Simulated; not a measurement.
# Ni2Au4, r2SCAN: a self-consistent calculation at fixed positions

Program: an electronic-structure code (development build), plane waves with its own PAW datasets. The cell is a known structure type with other elements put in, then strained and with its atoms displaced. It was generated, and needn't be a real material.

## Input

Lengths are in Å, energies in eV and positions fractional. Keys for the starting density, mixing and convergence are left out.

```yaml
crystal:
  lattice:
    - [-0.002267, 3.520633, 3.517858]
    - [3.499924, 0.007122, 3.508469]
    - [3.520692, 3.532011, -0.013646]
  atoms:
    - { symbol: Ni, position: [0.994622, 0.012109, 0.998444] }
    - { symbol: Ni, position: [0.251199, 0.246306, 0.24837] }
    - { symbol: Au, position: [0.621803, 0.61909, 0.630929] }
    - { symbol: Au, position: [0.139264, 0.615978, 0.629379] }
    - { symbol: Au, position: [0.630952, 0.626991, 0.120794] }
    - { symbol: Au, position: [0.621927, 0.120334, 0.635049] }
kpoints:
  mp_grid: { grid: [5, 5, 5], shift: [0.0, 0.0, 0.5] }
magnetization:
  spin_polarized: false
scf:
  occupations: { method: fermi_dirac, width: 0.0199 }
  lower_state_search: "off"
hamiltonian:
  pseudopotentials: { kind: paw }
  xc: r2scan
basis:
  ecutwfc: 500
```

## Result

- Free energy: -64338.7332 eV per cell, -10723.1222 eV per atom (its zero depends on the PAW datasets)
- Energy extrapolated to zero smearing: -64338.7301 eV per cell
- Valence electrons: 112
- k-points at the start of the run: 63
- Spin: not polarised

Electrons near each atom are the smooth valence density's integral over a sphere (radii in Å: Ni 1.38, Au 1.40). The spheres may overlap, only waves up to 11 Å⁻¹ are summed, and the values aren't ionic charges.

| Atom | Electrons |
|---|---|
| Ni 1 | 17.26 |
| Ni 2 | 17.26 |
| Au 3 | 18.51 |
| Au 4 | 18.51 |
| Au 5 | 18.45 |
| Au 6 | 18.53 |

Long-wave Fourier components of the smooth valence density, as its integral over the cell times exp(-iG·r), in electrons:

| h k l | d, Å | Re | Im |
|---|---|---|---|
| 0 0 1 | 4.080 | -3.34 | 6.80 |
| 1 0 0 | 4.062 | -6.16 | 4.68 |
| 1 1 1 | 4.059 | -6.66 | -4.34 |
| 0 1 0 | 4.048 | -5.24 | 3.34 |
| 1 0 1 | 3.523 | 0.87 | 0.52 |
| 1 1 0 | 3.520 | -0.12 | -0.83 |
| 0 1 1 | 3.511 | 0.62 | -1.47 |
| 1 0 -1 | 2.494 | 24.6 | 2.66 |
| 1 1 2 | 2.494 | 24.5 | -1.30 |
| 0 1 -1 | 2.491 | 24.6 | 0.11 |
| 2 1 1 | 2.489 | 24.7 | 0.77 |
| 1 -1 0 | 2.480 | 24.6 | 2.08 |
| 1 2 1 | 2.478 | 24.4 | -1.81 |
| 1 0 2 | 2.128 | 22.0 | 22.8 |

This state isn't known to be the ground state.
